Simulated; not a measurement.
# Ba4Yb2Ta2O12, a composed functional: a self-consistent calculation at fixed positions

Program: an electronic-structure code (development build), plane waves with its own PAW datasets. The cell is disordered. It was generated, and needn't be a real material.

## Input

Lengths are in Å, energies in eV and positions fractional. Keys for the starting density, mixing and convergence are left out.

```yaml
crystal:
  lattice:
    - [6.544523, -0.019916, -1.183347]
    - [-0.100854, 6.686095, -0.587271]
    - [0.850414, -0.015965, 7.264482]
  atoms:
    - { symbol: Ba, position: [0.044945, 0.844772, 0.202038] }
    - { symbol: Ba, position: [0.624078, 0.050768, 0.403687] }
    - { symbol: Ba, position: [0.160383, 0.273145, 0.465253] }
    - { symbol: Ba, position: [0.632269, 0.98721, 0.929126] }
    - { symbol: Yb, position: [0.430829, 0.675066, 0.596041], spin: 1.0 }
    - { symbol: Yb, position: [0.060232, 0.576396, 0.817601], spin: -1.0 }
    - { symbol: Ta, position: [0.470948, 0.434543, 0.936883] }
    - { symbol: Ta, position: [0.695172, 0.547768, 0.284186] }
    - { symbol: O, position: [0.407773, 0.754675, 0.119876] }
    - { symbol: O, position: [0.042023, 0.211439, 0.794837] }
    - { symbol: O, position: [0.363847, 0.445172, 0.234571] }
    - { symbol: O, position: [0.884905, 0.853157, 0.695285] }
    - { symbol: O, position: [0.710183, 0.510965, 0.74209] }
    - { symbol: O, position: [0.837778, 0.256214, 0.658763] }
    - { symbol: O, position: [0.843222, 0.468896, 0.555893] }
    - { symbol: O, position: [0.201898, 0.043326, 0.947058] }
    - { symbol: O, position: [0.875952, 0.368392, 0.065146] }
    - { symbol: O, position: [0.080982, 0.649686, 0.487983] }
    - { symbol: O, position: [0.119642, 0.399203, 0.141361] }
    - { symbol: O, position: [0.766988, 0.625326, 0.993899] }
kpoints:
  mp_grid: { grid: [3, 3, 3], shift: [0.5, 0.0, 0.0] }
magnetization:
  spin_polarized: true
scf:
  occupations: { method: fermi_dirac, width: 0.0228 }
hamiltonian:
  pseudopotentials: { kind: paw }
  xc: { exchange: { rpw86: 0.78, slater: 0.22 }, correlation: pbe }
basis:
  ecutwfc: 420
```

## Result

- Free energy: -77945.8187 eV per cell, -3897.2909 eV per atom (its zero depends on the PAW datasets)
- Energy extrapolated to zero smearing: -77945.8073 eV per cell
- Valence electrons: 186
- k-points at the start of the run: 14
- Spin: collinear
- Total spin moment of the cell: about -0.9 μB

Electrons near each atom are the smooth valence density's integral over a sphere (radii in Å: Ba 1.40, Yb 1.40, Ta 1.40, O 0.95). The spheres may overlap, only waves up to 11 Å⁻¹ are summed, and the values aren't ionic charges. The spin moments are the program's own, from other spheres that don't overlap.

| Atom | Electrons | Spin moment, μB |
|---|---|---|
| Ba 1 | 7.47 | 0.00 |
| Ba 2 | 7.45 | -0.01 |
| Ba 3 | 7.51 | 0.00 |
| Ba 4 | 7.45 | 0.00 |
| Yb 5 | 22.18 | -0.04 |
| Yb 6 | 22.12 | -0.19 |
| Ta 7 | 10.89 | 0.04 |
| Ta 8 | 10.97 | -0.10 |
| O 9 | 5.49 | -0.01 |
| O 10 | 5.40 | -0.01 |
| O 11 | 5.55 | -0.02 |
| O 12 | 5.43 | -0.30 |
| O 13 | 5.55 | -0.04 |
| O 14 | 5.53 | 0.00 |
| O 15 | 5.57 | 0.00 |
| O 16 | 5.36 | 0.00 |
| O 17 | 5.46 | -0.03 |
| O 18 | 5.55 | -0.04 |
| O 19 | 5.46 | -0.01 |
| O 20 | 5.59 | -0.02 |

Long-wave Fourier components of the smooth valence density, as the integral over the cell of the density times exp(-iG·r), in electrons:

| h k l | d, Å | Re | Im |
|---|---|---|---|
| 0 0 1 | 7.269 | 4.17 | 24.3 |
| 0 1 0 | 6.685 | -53.5 | 21.5 |
| 1 0 0 | 6.638 | 8.35 | 0.90 |
| 0 1 -1 | 5.160 | 7.55 | 3.13 |
| 1 0 -1 | 5.062 | 8.34 | -14.8 |
| 1 0 1 | 4.755 | 8.64 | 12.5 |
| 1 -1 0 | 4.729 | -8.84 | 13.2 |
| 0 1 1 | 4.711 | -8.96 | -19.4 |
| 1 1 0 | 4.691 | 0.64 | -10.8 |
| 1 1 -1 | 4.152 | -9.41 | 6.99 |
| 1 -1 1 | 4.000 | -4.24 | -29.0 |
| 1 -1 -1 | 3.929 | 11.6 | -1.22 |
| 1 1 1 | 3.761 | -12.6 | 6.10 |
| 0 0 2 | 3.635 | -1.91 | -5.94 |

This state isn't known to be the ground state.
